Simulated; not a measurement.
# PbTe, a composed functional: a self-consistent calculation at fixed positions

Program: an electronic-structure code (development build), plane waves with its own PAW datasets. The cell matches entry 1538618 of the Crystallography Open Database, at 1.021 times its volume per atom.

## Input

Lengths are in Å, energies in eV and positions fractional. Keys for the starting density, mixing and convergence are left out.

```yaml
crystal:
  lattice:
    - [0.0, 3.25387, 3.25387]
    - [3.25387, 0.0, 3.25387]
    - [3.25387, 3.25387, 0.0]
  atoms:
    - { symbol: Pb, position: [0.0, 0.0, 0.0] }
    - { symbol: Te, position: [0.5, 0.5, 0.5] }
kpoints:
  mp_grid: { grid: [3, 3, 3], shift: [0, 0, 0] }
magnetization:
  spin_polarized: false
scf:
  occupations: { method: cold, width: 0.101 }
hamiltonian:
  pseudopotentials: { kind: paw }
  xc:
    exchange: pbe
    correlation: pbe
    exx: { coeff: 0.312, omega: 0.3 }
basis:
  ecutwfc: 420
```

## Result

The hybrid ran on the mesh above. Its free energy and density were then corrected to a 5×5×5 mesh, by adding the change that a PBE run showed between the two meshes.

- Free energy: -18897.2922 eV per cell, -9448.6461 eV per atom (its zero depends on the PAW datasets)
- Valence electrons: 30
- k-points at the start of the run: 4
- Spin: not polarised

Electrons near each atom are the smooth valence density's integral over a sphere (radii in Å: Pb 1.40, Te 1.40). The spheres may overlap, only waves up to 11 Å⁻¹ are summed, and the values aren't ionic charges.

| Atom | Electrons |
|---|---|
| Pb 1 | 11.83 |
| Te 2 | 14.12 |

Long-wave Fourier components of the smooth valence density, as its integral over the cell times exp(-iG·r), in electrons:

| h k l | d, Å | Re | Im |
|---|---|---|---|
| 0 1 0 | 3.757 | -2.13 | 0.00 |
| 1 0 0 | 3.757 | -2.13 | 0.00 |
| 0 0 1 | 3.757 | -2.13 | 0.00 |
| 1 1 1 | 3.757 | -2.13 | 0.00 |
| 0 1 1 | 3.254 | 18.1 | 0.00 |
| 1 0 1 | 3.254 | 18.1 | 0.00 |
| 1 1 0 | 3.254 | 18.1 | 0.00 |
| 0 1 -1 | 2.301 | 12.5 | 0.00 |
| 1 0 -1 | 2.301 | 12.5 | 0.00 |
| 1 -1 0 | 2.301 | 12.5 | 0.00 |
| 1 2 1 | 2.301 | 12.5 | 0.00 |
| 2 1 1 | 2.301 | 12.5 | 0.00 |
| 1 1 2 | 2.301 | 12.5 | 0.00 |
| 0 1 2 | 1.962 | -1.60 | 0.00 |

This state isn't known to be the ground state.
